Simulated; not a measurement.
# La2O2V2, a composed functional: a self-consistent calculation at fixed positions

Program: an electronic-structure code (development build), plane waves with its own PAW datasets. The cell is a known structure type with other elements put in, at an estimated volume. It was generated, and needn't be a real material.

## Input

Lengths are in Å, energies in eV and positions fractional. Keys for the starting density, mixing and convergence are left out.

```yaml
crystal:
  lattice:
    - [3.585885, 0.0, 0.0]
    - [0.0, 3.585885, 0.0]
    - [0.0, 0.0, 7.896907]
  atoms:
    - { symbol: La, position: [0.0, 0.5, 0.135], spin: 0.0 }
    - { symbol: La, position: [0.5, 0.0, 0.865], spin: 0.0 }
    - { symbol: O, position: [0.0, 0.0, 0.0], spin: 0.0 }
    - { symbol: O, position: [0.5, 0.5, 0.0], spin: 0.0 }
    - { symbol: V, position: [0.0, 0.5, 0.66], spin: 2.0 }
    - { symbol: V, position: [0.5, 0.0, 0.34], spin: -2.0 }
kpoints:
  mp_grid: { grid: [3, 3, 1], shift: [0, 0, 0] }
magnetization:
  spin_polarized: true
scf:
  occupations: { method: cold, width: 0.0412 }
hamiltonian:
  pseudopotentials: { kind: paw }
  xc: { preset: r2scan0, exx: 0.278 }
basis:
  ecutwfc: 500
```

## Result

The hybrid ran on the mesh above. Its free energy and density were then corrected to a 5×5×3 mesh, by adding the change that an r2SCAN run showed between the two meshes.

- Free energy: -19493.1451 eV per cell, -3248.8575 eV per atom (its zero depends on the PAW datasets)
- Valence electrons: 60
- k-points at the start of the run: 3
- Spin: collinear
- Total spin moment of the cell: about 0.0 μB

Electrons near each atom are the smooth valence density's integral over a sphere (radii in Å: La 1.40, O 0.95, V 1.40). The spheres may overlap, only waves up to 11 Å⁻¹ are summed, and the values aren't ionic charges. The spin moments are the program's own, from other spheres that don't overlap.

| Atom | Electrons | Spin moment, μB |
|---|---|---|
| La 1 | 9.03 | -0.15 |
| La 2 | 9.03 | 0.15 |
| O 3 | 6.12 | 0.00 |
| O 4 | 6.12 | 0.00 |
| V 5 | 11.93 | 3.60 |
| V 6 | 11.93 | -3.60 |

Long-wave Fourier components of the smooth valence density, as its integral over the cell times exp(-iG·r), in electrons:

| h k l | d, Å | Re | Im |
|---|---|---|---|
| 0 0 1 | 7.897 | 10.9 | 0.00 |
| 0 0 2 | 3.949 | 0.38 | 0.00 |
| 0 1 1 | 3.265 | 0.00 | -8.07 |
| 0 1 -1 | 3.265 | 0.00 | 8.07 |
| 1 0 1 | 3.265 | 0.00 | 8.07 |
| 1 0 -1 | 3.265 | 0.00 | -8.07 |
| 0 1 2 | 2.655 | 0.00 | 20.2 |
| 0 1 -2 | 2.655 | 0.00 | -20.2 |
| 1 0 2 | 2.655 | 0.00 | -20.2 |
| 1 0 -2 | 2.655 | 0.00 | 20.2 |
| 0 0 3 | 2.632 | 18.0 | 0.00 |
| 1 1 0 | 2.536 | -12.5 | 0.00 |
| 1 -1 0 | 2.536 | -12.5 | 0.00 |
| 1 1 1 | 2.414 | 11.8 | 0.00 |

This state isn't known to be the ground state. A hybrid can settle in a wrong state on a partly filled d or f shell, so these values are doubtful.
